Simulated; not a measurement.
# Cd4Bi4Sb4, a composed functional: a self-consistent calculation at fixed positions

Program: an electronic-structure code (development build), plane waves with its own PAW datasets. The cell is a known structure type with other elements put in, at an estimated volume. It was generated, and needn't be a real material.

## Input

Lengths are in Å, energies in eV and positions fractional. Keys for the starting density, mixing and convergence are left out.

```yaml
crystal:
  lattice:
    - [8.239419, 0.0, 0.0]
    - [0.0, 4.922289, 0.0]
    - [0.0, 0.0, 8.578991]
  atoms:
    - { symbol: Cd, position: [0.8427, 0.75, 0.4136] }
    - { symbol: Cd, position: [0.6573, 0.25, 0.9136] }
    - { symbol: Cd, position: [0.3427, 0.75, 0.0864] }
    - { symbol: Cd, position: [0.1573, 0.25, 0.5864] }
    - { symbol: Bi, position: [0.4952, 0.75, 0.6724] }
    - { symbol: Bi, position: [0.0048, 0.25, 0.1724] }
    - { symbol: Bi, position: [0.9952, 0.75, 0.8276] }
    - { symbol: Bi, position: [0.5048, 0.25, 0.3276] }
    - { symbol: Sb, position: [0.6963, 0.75, 0.0987] }
    - { symbol: Sb, position: [0.8037, 0.25, 0.5987] }
    - { symbol: Sb, position: [0.1963, 0.75, 0.4013] }
    - { symbol: Sb, position: [0.3037, 0.25, 0.9013] }
kpoints:
  mp_grid: { grid: [3, 4, 2], shift: [0.5, 0.0, 0.0] }
magnetization:
  spin_polarized: false
scf:
  occupations: { method: fermi_dirac }
  lower_state_search: "off"
hamiltonian:
  pseudopotentials: { kind: paw }
  xc: { exchange: r2scan, correlation: pbe }
basis:
  ecutwfc: 500
```

## Result

- Free energy: -108699.8443 eV per cell, -9058.3204 eV per atom (its zero depends on the PAW datasets)
- Energy extrapolated to zero smearing: -108699.7187 eV per cell
- Valence electrons: 200
- k-points at the start of the run: 12
- Spin: not polarised

Electrons near each atom are the smooth valence density's integral over a sphere (radii in Å: Cd 1.40, Bi 1.40, Sb 1.40). The spheres may overlap, only waves up to 11 Å⁻¹ are summed, and the values aren't ionic charges.

| Atom | Electrons |
|---|---|
| Cd 1 | 18.68 |
| Cd 2 | 18.68 |
| Cd 3 | 18.68 |
| Cd 4 | 18.68 |
| Bi 5 | 12.65 |
| Bi 6 | 12.65 |
| Bi 7 | 12.65 |
| Bi 8 | 12.65 |
| Sb 9 | 13.05 |
| Sb 10 | 13.05 |
| Sb 11 | 13.05 |
| Sb 12 | 13.05 |

Long-wave Fourier components of the smooth valence density, as its integral over the cell times exp(-iG·r), in electrons:

| h k l | d, Å | Re | Im |
|---|---|---|---|
| 1 0 1 | 5.943 | -24.1 | 0.00 |
| 1 0 -1 | 5.943 | -24.1 | 0.00 |
| 0 0 2 | 4.290 | 21.0 | 0.00 |
| 0 1 1 | 4.269 | 22.2 | 0.00 |
| 0 1 -1 | 4.269 | -22.2 | 0.00 |
| 2 0 0 | 4.120 | -18.2 | 0.00 |
| 1 0 2 | 3.805 | -8.77 | 0.00 |
| 1 0 -2 | 3.805 | 8.77 | 0.00 |
| 1 1 1 | 3.791 | 11.1 | 0.00 |
| 1 1 -1 | 3.791 | 11.1 | 0.00 |
| 1 -1 1 | 3.791 | -11.1 | 0.00 |
| 1 -1 -1 | 3.791 | -11.1 | 0.00 |
| 2 0 1 | 3.714 | 11.8 | 0.00 |
| 2 0 -1 | 3.714 | -11.8 | 0.00 |

This state isn't known to be the ground state.
